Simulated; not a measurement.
# Si2OK2Sn2, a composed functional: a self-consistent calculation at fixed positions

Program: an electronic-structure code (development build), plane waves with its own PAW datasets. The cell is a known structure type with other elements put in, at an estimated volume. It was generated, and needn't be a real material.

## Input

Lengths are in Å, energies in eV and positions fractional. Keys for the starting density, mixing and convergence are left out.

```yaml
crystal:
  lattice:
    - [2.726135, 4.721801, 0.0]
    - [-2.726135, 4.721801, 0.0]
    - [0.0, 0.0, 7.350395]
  atoms:
    - { symbol: Si, position: [0.0, 0.0, 0.28] }
    - { symbol: Si, position: [0.0, 0.0, 0.72] }
    - { symbol: O, position: [0.0, 0.0, 0.5] }
    - { symbol: K, position: [0.3333, 0.3334, 0.5] }
    - { symbol: K, position: [0.6667, 0.6666, 0.5] }
    - { symbol: Sn, position: [0.3333, 0.3334, 0.0] }
    - { symbol: Sn, position: [0.6667, 0.6666, 0.0] }
kpoints:
  mp_grid: { grid: [2, 2, 2], shift: [0, 0, 0] }
magnetization:
  spin_polarized: false
scf:
  occupations: { method: fermi_dirac }
hamiltonian:
  pseudopotentials: { kind: paw }
  xc:
    exchange: pbe
    correlation: pbe
    exx: { coeff: 0.103, omega: 0.259 }
basis:
  ecutwfc: 420
```

## Result

The hybrid ran on the mesh above. Its free energy and density were then corrected to a 4×4×3 mesh, by adding the change that a PBE run showed between the two meshes.

- Free energy: -16964.8203 eV per cell, -2423.5458 eV per atom (its zero depends on the PAW datasets)
- Valence electrons: 60
- k-points at the start of the run: 6
- Spin: not polarised

Electrons near each atom are the smooth valence density's integral over a sphere (radii in Å: Si 1.40, O 0.95, K 1.40, Sn 1.40). The spheres may overlap, only waves up to 11 Å⁻¹ are summed, and the values aren't ionic charges.

| Atom | Electrons |
|---|---|
| Si 1 | 3.97 |
| Si 2 | 3.97 |
| O 3 | 5.96 |
| K 4 | 7.86 |
| K 5 | 7.86 |
| Sn 6 | 12.04 |
| Sn 7 | 12.04 |

Long-wave Fourier components of the smooth valence density, as its integral over the cell times exp(-iG·r), in electrons:

| h k l | d, Å | Re | Im |
|---|---|---|---|
| 0 0 1 | 7.350 | 2.67 | 0.00 |
| 0 1 0 | 4.722 | -7.62 | 0.00 |
| 1 0 0 | 4.722 | -7.60 | 0.00 |
| 1 1 0 | 4.722 | -7.60 | 0.00 |
| 0 1 1 | 3.973 | -9.54 | 0.00 |
| 0 1 -1 | 3.973 | -9.54 | 0.00 |
| 1 0 1 | 3.973 | -9.53 | 0.00 |
| 1 0 -1 | 3.973 | -9.53 | 0.00 |
| 1 1 1 | 3.973 | -9.53 | 0.00 |
| 1 1 -1 | 3.973 | -9.53 | 0.00 |
| 0 0 2 | 3.675 | 31.8 | 0.00 |
| 0 1 2 | 2.900 | -10.1 | 0.00 |
| 0 1 -2 | 2.900 | -10.1 | 0.00 |
| 1 0 2 | 2.900 | -10.1 | 0.00 |

This state isn't known to be the ground state.
